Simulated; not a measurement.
# Os2Ga4, a composed functional: a self-consistent calculation at fixed positions

Program: an electronic-structure code (development build), plane waves with its own PAW datasets. The cell is strained, with displaced atoms. It was generated, and needn't be a real material.

## Input

Lengths are in Å, energies in eV and positions fractional. Keys for the starting density, mixing and convergence are left out.

```yaml
crystal:
  lattice:
    - [-0.142943, 4.725499, -0.00234]
    - [0.18996, -2.364909, 4.632627]
    - [3.923953, 2.238473, 0.110478]
  atoms:
    - { symbol: Os, position: [0.984291, 0.024435, 0.015242] }
    - { symbol: Os, position: [0.272902, 0.501606, 0.474923] }
    - { symbol: Ga, position: [0.59567, 0.931801, 0.69639] }
    - { symbol: Ga, position: [0.371369, 0.041199, 0.32307] }
    - { symbol: Ga, position: [0.589119, 0.506863, 0.849934] }
    - { symbol: Ga, position: [0.96231, 0.522717, 0.12213] }
kpoints:
  mp_grid: { grid: [3, 3, 3], shift: [0, 0, 0] }
magnetization:
  spin_polarized: false
scf:
  occupations: { method: fermi_dirac }
hamiltonian:
  pseudopotentials: { kind: paw }
  xc:
    exchange: pbe
    correlation: pbe
    exx: { coeff: 0.29, omega: 0.317 }
basis:
  ecutwfc: 420
```

## Result

The hybrid ran on the mesh above. Its free energy and density were then corrected to a 5×4×5 mesh, by adding the change that a PBE run showed between the two meshes.

- Free energy: -37906.6090 eV per cell, -6317.7682 eV per atom (its zero depends on the PAW datasets)
- Valence electrons: 84
- k-points at the start of the run: 14
- Spin: not polarised

Electrons near each atom are the smooth valence density's integral over a sphere (radii in Å: Os 1.40, Ga 1.40). The spheres may overlap, only waves up to 11 Å⁻¹ are summed, and the values aren't ionic charges.

| Atom | Electrons |
|---|---|
| Os 1 | 14.93 |
| Os 2 | 15.01 |
| Ga 3 | 12.44 |
| Ga 4 | 12.36 |
| Ga 5 | 12.42 |
| Ga 6 | 12.41 |

Long-wave Fourier components of the smooth valence density, as its integral over the cell times exp(-iG·r), in electrons:

| h k l | d, Å | Re | Im |
|---|---|---|---|
| 0 1 0 | 4.626 | -1.39 | 1.96 |
| 0 0 1 | 3.986 | 5.59 | -1.25 |
| 1 -1 0 | 3.844 | 1.62 | 4.98 |
| 1 0 0 | 3.768 | -4.65 | -3.71 |
| 1 0 1 | 3.674 | 4.04 | 1.86 |
| 1 -1 1 | 3.601 | -1.35 | -0.66 |
| 0 1 1 | 3.103 | -5.43 | -1.21 |
| 0 1 -1 | 2.943 | 4.57 | 0.07 |
| 1 -2 0 | 2.513 | 2.79 | 3.57 |
| 1 1 1 | 2.466 | 9.01 | -0.45 |
| 1 1 0 | 2.450 | -7.95 | -1.48 |
| 1 -2 1 | 2.400 | -6.30 | 5.20 |
| 2 -1 1 | 2.359 | -0.41 | 5.67 |
| 1 -1 -1 | 2.330 | 17.3 | -17.6 |

This state isn't known to be the ground state.
